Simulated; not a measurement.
# MnO4H, PBE0: a self-consistent calculation at fixed positions

Program: an electronic-structure code (development build), plane waves with its own PAW datasets. The system is an isolated atom, molecule or cluster in a periodic box.

## Input

Lengths are in Å, energies in eV and positions fractional. Keys for the starting density, mixing and convergence are left out.

```yaml
crystal:
  lattice:
    - [12.541928, 0.0, 0.0]
    - [0.0, 12.42998, 0.0]
    - [0.0, 0.0, 11.697128]
  atoms:
    - { symbol: Mn, position: [0.499919209, 0.50740972, 0.45802654], spin: 4.5 }
    - { symbol: O, position: [0.628079768, 0.479977151, 0.466103058] }
    - { symbol: O, position: [0.52863647, 0.624730151, 0.39878138] }
    - { symbol: O, position: [0.371920232, 0.534798685, 0.441870897] }
    - { symbol: O, position: [0.46504474, 0.375533128, 0.517764759] }
    - { symbol: H, position: [0.457677458, 0.375269849, 0.60121862] }
kpoints:
  mp_grid: { grid: [1, 1, 1], shift: [0, 0, 0] }
magnetization:
  spin_polarized: true
scf:
  occupations: { method: fermi_dirac }
hamiltonian:
  pseudopotentials: { kind: paw }
  xc: pbe0
basis:
  ecutwfc: 420
```

## Result

- Free energy: -6172.7514 eV per cell, -1028.7919 eV per atom (its zero depends on the PAW datasets)
- Energy extrapolated to zero smearing: -6172.7514 eV per cell
- Valence electrons: 40
- k-points at the start of the run: 1
- Spin: collinear
- Total spin moment of the cell: about 0.0 μB

Electrons near each atom are the smooth valence density's integral over a sphere (radii in Å: Mn 1.40, O 0.95, H 0.66). The spheres may overlap, only waves up to 11 Å⁻¹ are summed, and the values aren't ionic charges. The spin moments are the program's own, from other spheres that don't overlap.

| Atom | Electrons | Spin moment, μB |
|---|---|---|
| Mn 1 | 17.27 | 2.16 |
| O 2 | 5.48 | -0.80 |
| O 3 | 5.52 | -0.57 |
| O 4 | 5.47 | -0.82 |
| O 5 | 5.83 | -0.03 |
| H 6 | 1.02 | 0.01 |

Long-wave Fourier components of the smooth valence density, as its integral over the cell times exp(-iG·r), in electrons:

| h k l | d, Å | Re | Im |
|---|---|---|---|
| 1 0 0 | 12.542 | -35.1 | -0.48 |
| 0 1 0 | 12.430 | -35.0 | 0.52 |
| 0 0 1 | 11.697 | -36.6 | -9.52 |
| 1 1 0 | 8.829 | 30.1 | -0.14 |
| 1 -1 0 | 8.829 | 30.9 | 0.69 |
| 1 0 1 | 8.554 | 32.4 | 8.72 |
| 1 0 -1 | 8.554 | 31.9 | -7.80 |
| 0 1 1 | 8.518 | 36.0 | 8.82 |
| 0 1 -1 | 8.518 | 28.5 | -8.23 |
| 1 1 1 | 7.047 | -31.3 | -8.07 |
| 1 1 -1 | 7.047 | -24.2 | 6.93 |
| 1 -1 1 | 7.047 | -24.9 | -7.03 |
| 1 -1 -1 | 7.047 | -31.8 | 7.33 |
| 2 0 0 | 6.271 | 23.8 | 0.83 |

This state isn't known to be the ground state.
